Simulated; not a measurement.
# Br4Zn8N4, PBE: a self-consistent calculation at fixed positions

Program: an electronic-structure code (development build), plane waves with its own PAW datasets. The cell is strained, with displaced atoms. It was generated, and needn't be a real material.

## Input

Lengths are in Å, energies in eV and positions fractional. Keys for the starting density, mixing and convergence are left out.

```yaml
crystal:
  lattice:
    - [6.160645, -0.0735, -0.0121]
    - [-0.090369, 7.72495, 0.069577]
    - [-0.011851, 0.055425, 6.159185]
  atoms:
    - { symbol: Br, position: [0.402889, 0.37597, 0.392434] }
    - { symbol: Br, position: [0.576153, 0.612418, 0.860008] }
    - { symbol: Br, position: [0.073947, 0.877572, 0.87612] }
    - { symbol: Br, position: [0.904072, 0.122694, 0.373529] }
    - { symbol: Zn, position: [0.636719, 0.697742, 0.3407] }
    - { symbol: Zn, position: [0.369149, 0.328949, 0.845582] }
    - { symbol: Zn, position: [0.884515, 0.181436, 0.853688] }
    - { symbol: Zn, position: [0.127935, 0.812529, 0.338978] }
    - { symbol: Zn, position: [0.485007, 0.977992, 0.656987] }
    - { symbol: Zn, position: [0.502552, 0.02935, 0.154602] }
    - { symbol: Zn, position: [0.001902, 0.474632, 0.163731] }
    - { symbol: Zn, position: [0.983835, 0.542361, 0.645988] }
    - { symbol: "N", position: [0.450129, 0.868482, 0.360613] }
    - { symbol: "N", position: [0.562971, 0.129816, 0.886199] }
    - { symbol: "N", position: [0.044521, 0.364249, 0.876108] }
    - { symbol: "N", position: [0.938267, 0.61255, 0.377632] }
kpoints:
  mp_grid: { grid: [3, 3, 3], shift: [0.0, 0.0, 0.5] }
magnetization:
  spin_polarized: false
scf:
  occupations: { method: fermi_dirac }
  lower_state_search: "off"
hamiltonian:
  pseudopotentials: { kind: paw }
  xc: pbe
basis:
  ecutwfc: 420
```

## Result

- Free energy: -39225.3658 eV per cell, -2451.5854 eV per atom (its zero depends on the PAW datasets)
- Energy extrapolated to zero smearing: -39225.3658 eV per cell
- Valence electrons: 144
- k-points at the start of the run: 14
- Spin: not polarised

Electrons near each atom are the smooth valence density's integral over a sphere (radii in Å: Br 1.40, Zn 1.40, N 1.02). The spheres may overlap, only waves up to 11 Å⁻¹ are summed, and the values aren't ionic charges.

| Atom | Electrons |
|---|---|
| Br 1 | 6.06 |
| Br 2 | 6.11 |
| Br 3 | 6.07 |
| Br 4 | 6.06 |
| Zn 5 | 11.72 |
| Zn 6 | 11.43 |
| Zn 7 | 11.91 |
| Zn 8 | 11.41 |
| Zn 9 | 11.42 |
| Zn 10 | 11.96 |
| Zn 11 | 11.75 |
| Zn 12 | 11.78 |
| N 13 | 5.03 |
| N 14 | 4.92 |
| N 15 | 4.98 |
| N 16 | 5.13 |

Long-wave Fourier components of the smooth valence density, as its integral over the cell times exp(-iG·r), in electrons:

| h k l | d, Å | Re | Im |
|---|---|---|---|
| 0 1 0 | 7.722 | -0.24 | 0.68 |
| 1 0 0 | 6.159 | 1.24 | 0.65 |
| 0 0 1 | 6.158 | 0.01 | -1.05 |
| 1 -1 0 | 4.872 | -26.7 | -0.53 |
| 0 1 1 | 4.857 | 25.4 | -25.3 |
| 0 1 -1 | 4.773 | -22.3 | -23.3 |
| 1 1 0 | 4.761 | -28.3 | 0.41 |
| 1 0 -1 | 4.363 | -1.09 | 0.46 |
| 1 0 1 | 4.347 | 0.72 | -0.93 |
| 0 2 0 | 3.861 | 9.94 | -0.91 |
| 1 -1 -1 | 3.847 | 5.78 | 3.51 |
| 1 -1 1 | 3.795 | -4.56 | 10.0 |
| 1 1 1 | 3.782 | -3.29 | 7.14 |
| 1 1 -1 | 3.752 | 8.86 | 1.70 |

This state isn't known to be the ground state.
